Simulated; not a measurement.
# BaNiLu2O5, r2SCAN with spin-orbit coupling: a self-consistent calculation at fixed positions

Program: an electronic-structure code (development build), plane waves with its own PAW datasets. The cell is a known structure type with other elements put in, at an estimated volume. It was generated, and needn't be a real material.

## Input

Lengths are in Å, energies in eV and positions fractional. Keys for the starting density, mixing and convergence are left out.

```yaml
crystal:
  lattice:
    - [0.0, 5.663278, 0.0]
    - [3.698727, 0.0, 0.0]
    - [1.849364, 2.831639, -5.564266]
  atoms:
    - { symbol: Ba, position: [0.0, 0.0, 0.0] }
    - { symbol: Ni, position: [0.5, 0.5, 0.0] }
    - { symbol: Lu, position: [0.7029, 0.2029, 0.5942] }
    - { symbol: Lu, position: [0.2971, 0.7971, 0.4058] }
    - { symbol: O, position: [0.112, 0.352, 0.296] }
    - { symbol: O, position: [0.592, 0.352, 0.296] }
    - { symbol: O, position: [0.888, 0.648, 0.704] }
    - { symbol: O, position: [0.408, 0.648, 0.704] }
    - { symbol: O, position: [0.5, 0.0, 0.0] }
kpoints:
  mp_grid: { grid: [4, 5, 3], shift: [0.0, 0.5, 0.5] }
magnetization:
  noncollinear: true
  spin_orbit: true
scf:
  occupations: { method: fermi_dirac, width: 0.0276 }
hamiltonian:
  pseudopotentials: { kind: paw_fr }
  xc: r2scan
basis:
  ecutwfc: 500
```

## Result

- Free energy: -44088.4780 eV per cell, -4898.7198 eV per atom (its zero depends on the PAW datasets)
- Energy extrapolated to zero smearing: -44088.4657 eV per cell
- Valence electrons: 108
- k-points at the start of the run: 31
- Spin: spinor wavefunctions, with every site's spin moment under 0.01 μB

Electrons near each atom are the smooth valence density's integral over a sphere (radii in Å: Ba 1.40, Ni 1.38, Lu 1.40, O 0.95). The spheres may overlap, only waves up to 11 Å⁻¹ are summed, and the values aren't ionic charges.

| Atom | Electrons |
|---|---|
| Ba 1 | 7.38 |
| Ni 2 | 18.32 |
| Lu 3 | 23.05 |
| Lu 4 | 23.05 |
| O 5 | 5.72 |
| O 6 | 5.72 |
| O 7 | 5.72 |
| O 8 | 5.72 |
| O 9 | 5.86 |

Long-wave Fourier components of the smooth valence density, as its integral over the cell times exp(-iG·r), in electrons:

| h k l | d, Å | Re | Im |
|---|---|---|---|
| 0 0 1 | 5.564 | -13.7 | 0.00 |
| 1 0 0 | 5.047 | -28.3 | 0.00 |
| 1 0 1 | 5.047 | -28.3 | 0.00 |
| 0 1 0 | 3.510 | -6.12 | 0.00 |
| 0 1 1 | 3.510 | -6.12 | 0.00 |
| 1 0 2 | 3.103 | 13.6 | 0.00 |
| 1 0 -1 | 3.103 | 13.6 | 0.00 |
| 1 1 1 | 3.097 | -21.3 | 0.00 |
| 1 -1 0 | 3.097 | -21.3 | 0.00 |
| 2 0 1 | 2.832 | 36.4 | 0.00 |
| 0 0 2 | 2.782 | 18.3 | 0.00 |
| 1 1 0 | 2.706 | 38.0 | 0.00 |
| 1 1 2 | 2.706 | 38.0 | 0.00 |
| 1 -1 1 | 2.706 | 38.0 | 0.00 |

A later search on this cell and these settings reached a state 114 meV per atom lower, so the state above isn't the ground state.
